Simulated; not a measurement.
# Cu2Al2O4, PBE +U: a self-consistent calculation at fixed positions

Program: an electronic-structure code (development build), plane waves with its own PAW datasets. The cell matches entry 1531583 of the Crystallography Open Database, at 1.025 times its volume per atom.

## Input

Lengths are in Å, energies in eV and positions fractional. Keys for the starting density, mixing and convergence are left out.

```yaml
crystal:
  lattice:
    - [2.8425018, 0.0, 0.0]
    - [-1.4212509, 2.46168319, 0.0]
    - [0.0, 0.0, 11.36667967]
  atoms:
    - { symbol: Cu, position: [0.3333, 0.6667, 0.25], spin: 1, spin_axis: [0.0, 0.0, 1.0] }
    - { symbol: Cu, position: [0.6666, 0.3333, 0.75], spin: 1, spin_axis: [0.0, 0.0, 1.0] }
    - { symbol: Al, position: [0.0, 0.0, 0.0] }
    - { symbol: Al, position: [0.0, 0.0, 0.5] }
    - { symbol: O, position: [0.3333, 0.6667, 0.0843] }
    - { symbol: O, position: [0.6666, 0.3333, 0.5843] }
    - { symbol: O, position: [0.3333, 0.6667, 0.4157] }
    - { symbol: O, position: [0.6667, 0.3334, 0.9157] }
kpoints:
  mp_grid: { grid: [7, 7, 2], shift: [0.0, 0.0, 0.5] }
magnetization:
  noncollinear: true
  spin_orbit: false
scf:
  occupations: { method: fermi_dirac }
hamiltonian:
  pseudopotentials: { kind: paw }
  xc: pbe
  hubbard:
    projectors: all-electron-ortho-atomic
    sites: [{ species: Cu, l: d, u_eff: 5.3 }]
basis:
  ecutwfc: 420
```

## Result

- Free energy: -16600.2365 eV per cell, -2075.0296 eV per atom (its zero depends on the PAW datasets)
- Energy extrapolated to zero smearing: -16600.2365 eV per cell
- Valence electrons: 68
- k-points at the start of the run: 98
- Spin: spinor wavefunctions, with every site's spin moment under 0.01 μB

Electrons near each atom are the smooth valence density's integral over a sphere (radii in Å: Cu 1.40, Al 1.40, O 0.95). The spheres may overlap, only waves up to 11 Å⁻¹ are summed, and the values aren't ionic charges.

| Atom | Electrons |
|---|---|
| Cu 1 | 18.85 |
| Cu 2 | 18.85 |
| Al 3 | 4.00 |
| Al 4 | 4.00 |
| O 5 | 5.86 |
| O 6 | 5.86 |
| O 7 | 5.86 |
| O 8 | 5.86 |

Eigenvalues of the Hubbard occupation matrices (spin and orbital together):

- Cu 1 3d: 0.90 0.90 0.99 0.99 0.99 0.99 1.00 1.00 1.00 1.00
- Cu 2 3d: 0.90 0.90 0.99 0.99 0.99 0.99 1.00 1.00 1.00 1.00

Long-wave Fourier components of the smooth valence density, as its integral over the cell times exp(-iG·r), in electrons:

| h k l | d, Å | Re | Im |
|---|---|---|---|
| 0 0 2 | 5.683 | -20.3 | 0.00 |
| 0 0 4 | 2.842 | 20.2 | 0.00 |
| 0 1 0 | 2.462 | -20.7 | 0.00 |
| 1 0 0 | 2.462 | -20.7 | -0.01 |
| 1 -1 0 | 2.462 | -20.7 | -0.01 |
| 0 1 1 | 2.406 | 29.1 | 0.00 |
| 0 1 -1 | 2.406 | -29.1 | 0.00 |
| 1 0 1 | 2.406 | -29.1 | -0.01 |
| 1 0 -1 | 2.406 | 29.1 | 0.01 |
| 1 -1 1 | 2.406 | 29.1 | 0.01 |
| 1 -1 -1 | 2.406 | -29.1 | -0.01 |
| 0 1 2 | 2.259 | 9.02 | 0.00 |
| 0 1 -2 | 2.259 | 9.03 | 0.00 |
| 1 0 2 | 2.259 | 9.03 | 0.01 |

This state isn't known to be the ground state.
